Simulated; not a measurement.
# NaSe2Tm, r2SCAN: a self-consistent calculation at fixed positions

Program: an electronic-structure code (development build), plane waves with its own PAW datasets. The cell is a crystal's, with a point defect. It was generated, and needn't be a real material.

## Input

Lengths are in Å, energies in eV and positions fractional. Keys for the starting density, mixing and convergence are left out.

```yaml
crystal:
  lattice:
    - [3.974269, -0.024442, 0.068207]
    - [-2.008302, 3.493988, -0.040324]
    - [-1.879421, 1.160721, 6.830216]
  atoms:
    - { symbol: Na, position: [0.005008, 0.009517, 0.989413] }
    - { symbol: Se, position: [0.25013, 0.739443, 0.765867] }
    - { symbol: Se, position: [0.738421, 0.242927, 0.240367] }
    - { symbol: Tm, position: [0.50446, 0.507364, 0.504044] }
kpoints:
  mp_grid: { grid: [5, 5, 3], shift: [0.5, 0.5, 0.5] }
magnetization:
  spin_polarized: false
scf:
  occupations: { method: fermi_dirac }
  lower_state_search: standard
hamiltonian:
  pseudopotentials: { kind: paw }
  xc: r2scan
basis:
  ecutwfc: 500
```

## Result

- Free energy: -25373.5457 eV per cell, -6343.3864 eV per atom (its zero depends on the PAW datasets)
- Energy extrapolated to zero smearing: -25373.3863 eV per cell
- Valence electrons: 64
- k-points at the start of the run: 38
- Spin: not polarised

Electrons near each atom are the smooth valence density's integral over a sphere (radii in Å: Na 1.40, Se 1.40, Tm 1.40). The spheres may overlap, only waves up to 11 Å⁻¹ are summed, and the values aren't ionic charges.

| Atom | Electrons |
|---|---|
| Na 1 | 8.37 |
| Se 2 | 15.12 |
| Se 3 | 15.07 |
| Tm 4 | 20.70 |

Long-wave Fourier components of the smooth valence density, as its integral over the cell times exp(-iG·r), in electrons:

| h k l | d, Å | Re | Im |
|---|---|---|---|
| 0 0 1 | 6.863 | -10.2 | 1.03 |
| 0 1 0 | 3.435 | -10.1 | 0.36 |
| 0 0 2 | 3.432 | 0.30 | 1.00 |
| 1 -1 -1 | 3.403 | -10.5 | -0.99 |
| 1 0 0 | 3.401 | -10.7 | 0.21 |
| 1 -1 0 | 3.318 | 0.19 | 0.96 |
| 0 1 1 | 3.295 | 0.22 | -1.97 |
| 1 0 -1 | 3.230 | 0.29 | -2.00 |
| 1 0 1 | 2.893 | 43.1 | -0.24 |
| 0 1 -1 | 2.888 | 43.0 | 0.45 |
| 1 -1 -2 | 2.836 | 42.5 | 0.78 |
| 1 -1 1 | 2.695 | -10.9 | 0.80 |
| 0 1 2 | 2.655 | -11.1 | 1.83 |
| 1 0 -2 | 2.602 | -10.6 | -1.52 |

This state isn't known to be the ground state.
